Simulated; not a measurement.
# Hg2Co2, a composed functional: a self-consistent calculation at fixed positions

Program: an electronic-structure code (development build), plane waves with its own PAW datasets. The cell is a known structure type with other elements put in, then strained and with its atoms displaced. It was generated, and needn't be a real material.

## Input

Lengths are in Å, energies in eV and positions fractional. Keys for the starting density, mixing and convergence are left out.

```yaml
crystal:
  lattice:
    - [4.437009, -0.018888, -0.013841]
    - [-0.018888, 4.438458, 0.012775]
    - [-0.011421, 0.010542, 3.667047]
  atoms:
    - { symbol: Hg, position: [0.056778, 0.432214, 0.447766] }
    - { symbol: Hg, position: [0.517802, 0.999981, 0.478516] }
    - { symbol: Co, position: [0.537541, 0.499846, 0.941611] }
    - { symbol: Co, position: [0.963846, 0.006738, 0.961286] }
kpoints:
  mp_grid: { grid: [4, 4, 5], shift: [0.0, 0.0, 0.0] }
magnetization:
  spin_polarized: false
scf:
  occupations: { method: fermi_dirac, width: 0.0558 }
  lower_state_search: "off"
hamiltonian:
  pseudopotentials: { kind: paw }
  xc: { exchange: r2scan, correlation: pbe }
basis:
  ecutwfc: 500
```

## Result

- Free energy: -37909.8302 eV per cell, -9477.4575 eV per atom (its zero depends on the PAW datasets)
- Energy extrapolated to zero smearing: -37909.7805 eV per cell
- Valence electrons: 74
- k-points at the start of the run: 42
- Spin: not polarised

Electrons near each atom are the smooth valence density's integral over a sphere (radii in Å: Hg 1.40, Co 1.39). The spheres may overlap, only waves up to 11 Å⁻¹ are summed, and the values aren't ionic charges.

| Atom | Electrons |
|---|---|
| Hg 1 | 18.64 |
| Hg 2 | 18.65 |
| Co 3 | 16.18 |
| Co 4 | 16.26 |

Long-wave Fourier components of the smooth valence density, as its integral over the cell times exp(-iG·r), in electrons:

| h k l | d, Å | Re | Im |
|---|---|---|---|
| 0 1 0 | 4.438 | 1.41 | -7.20 |
| 1 0 0 | 4.437 | -0.87 | 2.98 |
| 0 0 1 | 3.667 | -1.68 | 1.69 |
| 1 -1 0 | 3.151 | 2.83 | 11.1 |
| 1 1 0 | 3.125 | -0.61 | -0.08 |
| 1 0 -1 | 2.835 | 4.49 | 11.4 |
| 0 1 1 | 2.835 | -2.54 | 4.56 |
| 0 1 -1 | 2.819 | 0.36 | 3.65 |
| 1 0 1 | 2.818 | -1.22 | 4.56 |
| 1 -1 -1 | 2.400 | 34.2 | -17.3 |
| 1 -1 1 | 2.380 | 39.2 | 2.70 |
| 1 1 -1 | 2.379 | 39.1 | -11.8 |
| 1 1 1 | 2.378 | 39.8 | 10.0 |
| 0 2 0 | 2.219 | 35.8 | 5.92 |

This state isn't known to be the ground state.
